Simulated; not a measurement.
# Ir4Lu2Tl4, PBEsol: a self-consistent calculation at fixed positions

Program: an electronic-structure code (development build), plane waves with its own PAW datasets. The cell is a known structure type with other elements put in, then strained and with its atoms displaced. It was generated, and needn't be a real material.

## Input

Lengths are in Å, energies in eV and positions fractional. Keys for the starting density, mixing and convergence are left out.

```yaml
crystal:
  lattice:
    - [4.455819, 0.155828, 0.025336]
    - [0.155828, 4.452494, -0.02652]
    - [0.056563, -0.059206, 10.285256]
  atoms:
    - { symbol: Ir, position: [0.976846, 0.541076, 0.640152] }
    - { symbol: Ir, position: [0.495494, 0.989295, 0.355134] }
    - { symbol: Lu, position: [0.004971, 0.466897, 0.2359] }
    - { symbol: Lu, position: [0.496383, 0.0282, 0.764373] }
    - { symbol: Tl, position: [0.971879, 0.011499, 0.504124] }
    - { symbol: Tl, position: [0.493014, 0.487579, 0.508349] }
    - { symbol: Ir, position: [0.032067, 0.015946, 0.018351] }
    - { symbol: Ir, position: [0.517754, 0.480093, 0.004108] }
    - { symbol: Tl, position: [0.051925, 0.507863, 0.871519] }
    - { symbol: Tl, position: [0.490032, 0.987573, 0.100927] }
kpoints:
  mp_grid: { grid: [4, 4, 2], shift: [0.5, 0.0, 0.0] }
magnetization:
  spin_polarized: false
scf:
  occupations: { method: fermi_dirac }
  lower_state_search: "off"
hamiltonian:
  pseudopotentials: { kind: paw }
  xc: pbesol
basis:
  ecutwfc: 420
```

## Result

- Free energy: -121596.5944 eV per cell, -12159.6594 eV per atom (its zero depends on the PAW datasets)
- Energy extrapolated to zero smearing: -121596.5184 eV per cell
- Valence electrons: 170
- k-points at the start of the run: 16
- Spin: not polarised

Electrons near each atom are the smooth valence density's integral over a sphere (radii in Å: Ir 1.40, Lu 1.40, Tl 1.40). The spheres may overlap, only waves up to 11 Å⁻¹ are summed, and the values aren't ionic charges.

| Atom | Electrons |
|---|---|
| Ir 1 | 16.26 |
| Ir 2 | 16.02 |
| Lu 3 | 22.67 |
| Lu 4 | 22.68 |
| Tl 5 | 11.64 |
| Tl 6 | 11.62 |
| Ir 7 | 16.36 |
| Ir 8 | 16.26 |
| Tl 9 | 11.86 |
| Tl 10 | 12.29 |

Long-wave Fourier components of the smooth valence density, as its integral over the cell times exp(-iG·r), in electrons:

| h k l | d, Å | Re | Im |
|---|---|---|---|
| 0 0 1 | 10.284 | 10.2 | -0.06 |
| 0 0 2 | 5.142 | 2.45 | -5.21 |
| 1 0 0 | 4.447 | -0.91 | -3.13 |
| 0 1 0 | 4.444 | 0.52 | -6.77 |
| 1 0 1 | 4.100 | -2.10 | -15.4 |
| 0 1 -1 | 4.098 | 3.51 | -9.96 |
| 1 0 -1 | 4.065 | -1.29 | 3.86 |
| 0 1 1 | 4.061 | -1.47 | 2.20 |
| 0 0 3 | 3.428 | 8.11 | -4.20 |
| 1 0 2 | 3.384 | 1.00 | -14.2 |
| 0 1 -2 | 3.383 | -0.14 | -8.41 |
| 1 0 -2 | 3.344 | -5.94 | 15.6 |
| 0 1 2 | 3.342 | 3.39 | 13.7 |
| 1 1 0 | 3.260 | -35.1 | 0.12 |

This state isn't known to be the ground state.
